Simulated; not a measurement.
# Cu2H2, a composed functional: a self-consistent calculation at fixed positions

Program: an electronic-structure code (development build), plane waves with its own PAW datasets. The cell is a slab in vacuum. It was generated, and needn't be a real material.

## Input

Lengths are in Å, energies in eV and positions fractional. Keys for the starting density, mixing and convergence are left out.

```yaml
crystal:
  lattice:
    - [4.537626, 0.0, 0.0]
    - [-0.00568, 2.792575, 0.0]
    - [0.0, 0.0, 17.90874696]
  atoms:
    - { symbol: Cu, position: [0.007816, 0.489866, 0.47462841], spin: 1.0 }
    - { symbol: Cu, position: [0.507443, 0.020595, 0.52289202], spin: 1.0 }
    - { symbol: H, position: [0.380093, 0.501122, 0.47773976] }
    - { symbol: H, position: [0.894398, 0.020749, 0.5253716] }
kpoints:
  mp_grid: { grid: [4, 6, 1], shift: [0.5, 0.5, 0.0] }
magnetization:
  spin_polarized: true
scf:
  occupations: { method: gaussian, width: 0.1 }
hamiltonian:
  pseudopotentials: { kind: paw }
  xc: { exchange: r2scan, correlation: pbe }
efield:
  axis: 3
  dipole_correction: true
  amplitude: 0.194
basis:
  ecutwfc: 500
```

## Result

- Free energy: -13291.0510 eV per cell, -3322.7628 eV per atom (its zero depends on the PAW datasets)
- Energy extrapolated to zero smearing: -13291.0504 eV per cell
- Valence electrons: 40
- k-points at the start of the run: 12
- Spin: collinear, with every site's spin moment under 0.01 μB

Electrons near each atom are the smooth valence density's integral over a sphere (radii in Å: Cu 1.40, H 0.66). The spheres may overlap, only waves up to 11 Å⁻¹ are summed, and the values aren't ionic charges.

| Atom | Electrons |
|---|---|
| Cu 1 | 18.48 |
| Cu 2 | 18.47 |
| H 3 | 0.72 |
| H 4 | 0.69 |

Long-wave Fourier components of the smooth valence density, as the integral over the cell of the density times exp(-iG·r), in electrons:

| h k l | d, Å | Re | Im |
|---|---|---|---|
| 0 0 1 | 17.909 | -39.2 | -0.28 |
| 0 0 2 | 8.954 | 36.9 | 0.53 |
| 0 0 3 | 5.970 | -33.3 | -0.71 |
| 1 0 0 | 4.538 | 0.05 | -0.10 |
| 0 0 4 | 4.477 | 28.9 | 0.82 |
| 1 0 1 | 4.399 | -0.46 | -4.64 |
| 1 0 -1 | 4.399 | 0.45 | 4.83 |
| 1 0 2 | 4.048 | 0.75 | 9.10 |
| 1 0 -2 | 4.048 | -0.98 | -9.27 |
| 1 0 3 | 3.612 | -0.90 | -13.0 |
| 1 0 -3 | 3.612 | 1.50 | 13.2 |
| 0 0 5 | 3.582 | -24.0 | -0.84 |
| 1 0 4 | 3.187 | 0.92 | 16.3 |
| 1 0 -4 | 3.187 | -1.97 | -16.4 |

This state isn't known to be the ground state.
